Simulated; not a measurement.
# Br6SnK2, a composed functional: a self-consistent calculation at fixed positions

Program: an electronic-structure code (development build), plane waves with its own PAW datasets. The cell is a known structure type with other elements put in, at an estimated volume. It was generated, and needn't be a real material.

## Input

Lengths are in Å, energies in eV and positions fractional. Keys for the starting density, mixing and convergence are left out.

```yaml
crystal:
  lattice:
    - [0.0, 5.246392, 5.246392]
    - [5.246392, 0.0, 5.246392]
    - [5.246392, 5.246392, 0.0]
  atoms:
    - { symbol: Br, position: [0.74535, 0.25465, 0.25465] }
    - { symbol: Br, position: [0.25465, 0.74535, 0.25465] }
    - { symbol: Br, position: [0.25465, 0.74535, 0.74535] }
    - { symbol: Br, position: [0.74535, 0.25465, 0.74535] }
    - { symbol: Br, position: [0.25465, 0.25465, 0.74535] }
    - { symbol: Br, position: [0.74535, 0.74535, 0.25465] }
    - { symbol: Sn, position: [0.5, 0.5, 0.5] }
    - { symbol: K, position: [0.25, 0.25, 0.25] }
    - { symbol: K, position: [0.75, 0.75, 0.75] }
kpoints:
  mp_grid: { grid: [3, 3, 3], shift: [0.0, 0.0, 0.0] }
magnetization:
  spin_polarized: false
scf:
  occupations: { method: fermi_dirac, width: 0.0597 }
  lower_state_search: "off"
hamiltonian:
  pseudopotentials: { kind: paw }
  xc:
    exchange: { pbe: { weight: 1.0, kappa: 0.638, mu: 0.2316 } }
    correlation: pbe
basis:
  ecutwfc: 420
```

## Result

- Free energy: -25834.5778 eV per cell, -2870.5086 eV per atom (its zero depends on the PAW datasets)
- Energy extrapolated to zero smearing: -25834.5778 eV per cell
- Valence electrons: 74
- k-points at the start of the run: 4
- Spin: not polarised

Electrons near each atom are the smooth valence density's integral over a sphere (radii in Å: Br 1.40, Sn 1.40, K 1.40). The spheres may overlap, only waves up to 11 Å⁻¹ are summed, and the values aren't ionic charges.

| Atom | Electrons |
|---|---|
| Br 1 | 6.10 |
| Br 2 | 6.10 |
| Br 3 | 6.10 |
| Br 4 | 6.10 |
| Br 5 | 6.10 |
| Br 6 | 6.10 |
| Sn 7 | 12.29 |
| K 8 | 7.78 |
| K 9 | 7.78 |

Long-wave Fourier components of the smooth valence density, as its integral over the cell times exp(-iG·r), in electrons:

| h k l | d, Å | Re | Im |
|---|---|---|---|
| 0 1 0 | 6.058 | -12.8 | 0.00 |
| 1 0 0 | 6.058 | -12.8 | 0.00 |
| 0 0 1 | 6.058 | -12.8 | 0.00 |
| 1 1 1 | 6.058 | -12.8 | 0.00 |
| 0 1 1 | 5.246 | 7.63 | 0.00 |
| 1 0 1 | 5.246 | 7.63 | 0.00 |
| 1 1 0 | 5.246 | 7.63 | 0.00 |
| 1 -1 0 | 3.710 | 13.2 | 0.00 |
| 1 2 1 | 3.710 | 13.2 | 0.00 |
| 2 1 1 | 3.710 | 13.2 | 0.00 |
| 0 1 -1 | 3.710 | 13.2 | 0.00 |
| 1 0 -1 | 3.710 | 13.2 | 0.00 |
| 1 1 2 | 3.710 | 13.2 | 0.00 |
| 1 -1 1 | 3.164 | -8.22 | 0.00 |

This state isn't known to be the ground state.
